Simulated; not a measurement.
# Sr2As2Ge2, a composed functional: a self-consistent calculation at fixed positions

Program: an electronic-structure code (development build), plane waves with its own PAW datasets. The cell is a known structure type with other elements put in, at an estimated volume. It was generated, and needn't be a real material.

## Input

Lengths are in Å, energies in eV and positions fractional. Keys for the starting density, mixing and convergence are left out.

```yaml
crystal:
  lattice:
    - [3.916133, 0.0, 0.0]
    - [-1.958066, 3.391475, 0.0]
    - [0.0, 0.0, 12.259388]
  atoms:
    - { symbol: Sr, position: [0.3333, 0.6667, 0.0] }
    - { symbol: Sr, position: [0.6666, 0.3333, 0.5] }
    - { symbol: As, position: [0.3333, 0.6667, 0.6709] }
    - { symbol: As, position: [0.6666, 0.3333, 0.1709] }
    - { symbol: Ge, position: [0.0, 0.0, 0.2742] }
    - { symbol: Ge, position: [0.0, 0.0, 0.7742] }
kpoints:
  mp_grid: { grid: [5, 5, 2], shift: [0.0, 0.0, 0.5] }
magnetization:
  spin_polarized: false
scf:
  occupations: { method: fermi_dirac }
  lower_state_search: "off"
hamiltonian:
  pseudopotentials: { kind: paw }
  xc: { exchange: { slater: 0.35, b88: 0.65 }, correlation: pbe }
basis:
  ecutwfc: 420
```

## Result

- Free energy: -25173.1392 eV per cell, -4195.5232 eV per atom (its zero depends on the PAW datasets)
- Energy extrapolated to zero smearing: -25173.0538 eV per cell
- Valence electrons: 78
- k-points at the start of the run: 15
- Spin: not polarised

Electrons near each atom are the smooth valence density's integral over a sphere (radii in Å: Sr 1.40, As 1.40, Ge 1.40). The spheres may overlap, only waves up to 11 Å⁻¹ are summed, and the values aren't ionic charges.

| Atom | Electrons |
|---|---|
| Sr 1 | 8.05 |
| Sr 2 | 8.05 |
| As 3 | 14.17 |
| As 4 | 14.17 |
| Ge 5 | 12.75 |
| Ge 6 | 12.75 |

Long-wave Fourier components of the smooth valence density, as its integral over the cell times exp(-iG·r), in electrons:

| h k l | d, Å | Re | Im |
|---|---|---|---|
| 0 0 2 | 6.130 | -22.9 | -15.0 |
| 0 1 0 | 3.392 | 4.46 | 0.00 |
| 1 0 0 | 3.392 | 4.46 | -0.01 |
| 1 -1 0 | 3.392 | 4.46 | -0.01 |
| 0 1 1 | 3.269 | -16.1 | -0.09 |
| 0 1 -1 | 3.269 | 16.1 | -0.09 |
| 1 0 1 | 3.269 | 16.1 | 0.09 |
| 1 0 -1 | 3.269 | -16.1 | 0.08 |
| 1 -1 1 | 3.269 | -16.1 | -0.09 |
| 1 -1 -1 | 3.269 | 16.1 | -0.08 |
| 0 0 4 | 3.065 | 16.9 | 7.37 |
| 0 1 2 | 2.967 | -17.4 | 14.2 |
| 0 1 -2 | 2.967 | -17.4 | -14.2 |
| 1 0 2 | 2.967 | -17.4 | 14.2 |

This state isn't known to be the ground state.
